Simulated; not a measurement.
# Ga4H4Sr2, revPBE: a self-consistent calculation at fixed positions

Program: an electronic-structure code (development build), plane waves with its own PAW datasets. The cell is a known structure type with other elements put in, at an estimated volume, with no exact symmetry. It was generated, and needn't be a real material.

## Input

Lengths are in Å, energies in eV and positions fractional. Keys for the starting density, mixing and convergence are left out.

```yaml
crystal:
  lattice:
    - [6.54553278, 3.92638155, -0.00179192]
    - [-2.05431303, 3.70549222, -0.01782289]
    - [0.00857343, -0.01706275, 4.5903651]
  atoms:
    - { symbol: Ga, position: [0.171628, 0.52445, 0.454614] }
    - { symbol: Ga, position: [0.662044, 0.98196, 0.424114] }
    - { symbol: Ga, position: [0.337202, 0.968126, 0.519426] }
    - { symbol: Ga, position: [0.790819, 0.500424, 0.519019] }
    - { symbol: H, position: [0.175358, 0.513505, 0.085429] }
    - { symbol: H, position: [0.654899, 0.007831, 0.057724] }
    - { symbol: H, position: [0.33623, 0.002304, 0.896245] }
    - { symbol: H, position: [0.801883, 0.534673, 0.89393] }
    - { symbol: Sr, position: [0.991524, 0.012398, 0.025777] }
    - { symbol: Sr, position: [0.512153, 0.507477, 0.997956] }
kpoints:
  mp_grid: { grid: [3, 4, 4], shift: [0.5, 0.0, 0.5] }
magnetization:
  spin_polarized: false
scf:
  occupations: { method: fermi_dirac }
  lower_state_search: "off"
hamiltonian:
  pseudopotentials: { kind: paw }
  xc: revpbe
basis:
  ecutwfc: 420
```

## Result

- Free energy: -22312.3996 eV per cell, -2231.2400 eV per atom (its zero depends on the PAW datasets)
- Energy extrapolated to zero smearing: -22312.3834 eV per cell
- Valence electrons: 76
- k-points at the start of the run: 24
- Spin: not polarised

Electrons near each atom are the smooth valence density's integral over a sphere (radii in Å: Ga 1.40, H 0.66, Sr 1.40). The spheres may overlap, only waves up to 11 Å⁻¹ are summed, and the values aren't ionic charges.

| Atom | Electrons |
|---|---|
| Ga 1 | 12.21 |
| Ga 2 | 12.45 |
| Ga 3 | 12.30 |
| Ga 4 | 12.30 |
| H 5 | 0.68 |
| H 6 | 0.70 |
| H 7 | 0.67 |
| H 8 | 0.68 |
| Sr 9 | 8.05 |
| Sr 10 | 8.15 |

Long-wave Fourier components of the smooth valence density, as its integral over the cell times exp(-iG·r), in electrons:

| h k l | d, Å | Re | Im |
|---|---|---|---|
| 1 0 0 | 7.628 | -4.17 | 2.11 |
| 0 0 1 | 4.590 | -25.6 | -6.21 |
| 0 1 0 | 4.234 | -0.18 | 4.97 |
| 1 0 -1 | 3.933 | 1.28 | 1.01 |
| 1 0 1 | 3.933 | 3.75 | 0.18 |
| 2 0 0 | 3.814 | -13.9 | -4.03 |
| 1 1 0 | 3.757 | -5.73 | -2.62 |
| 1 -1 0 | 3.650 | -9.77 | 0.42 |
| 0 1 -1 | 3.125 | 0.25 | -1.78 |
| 0 1 1 | 3.099 | 1.29 | -6.52 |
| 2 0 -1 | 2.934 | 36.1 | 0.62 |
| 2 0 1 | 2.933 | 19.4 | 2.43 |
| 1 1 -1 | 2.918 | 11.8 | 0.21 |
| 1 1 1 | 2.897 | 29.5 | 4.01 |

This state isn't known to be the ground state.
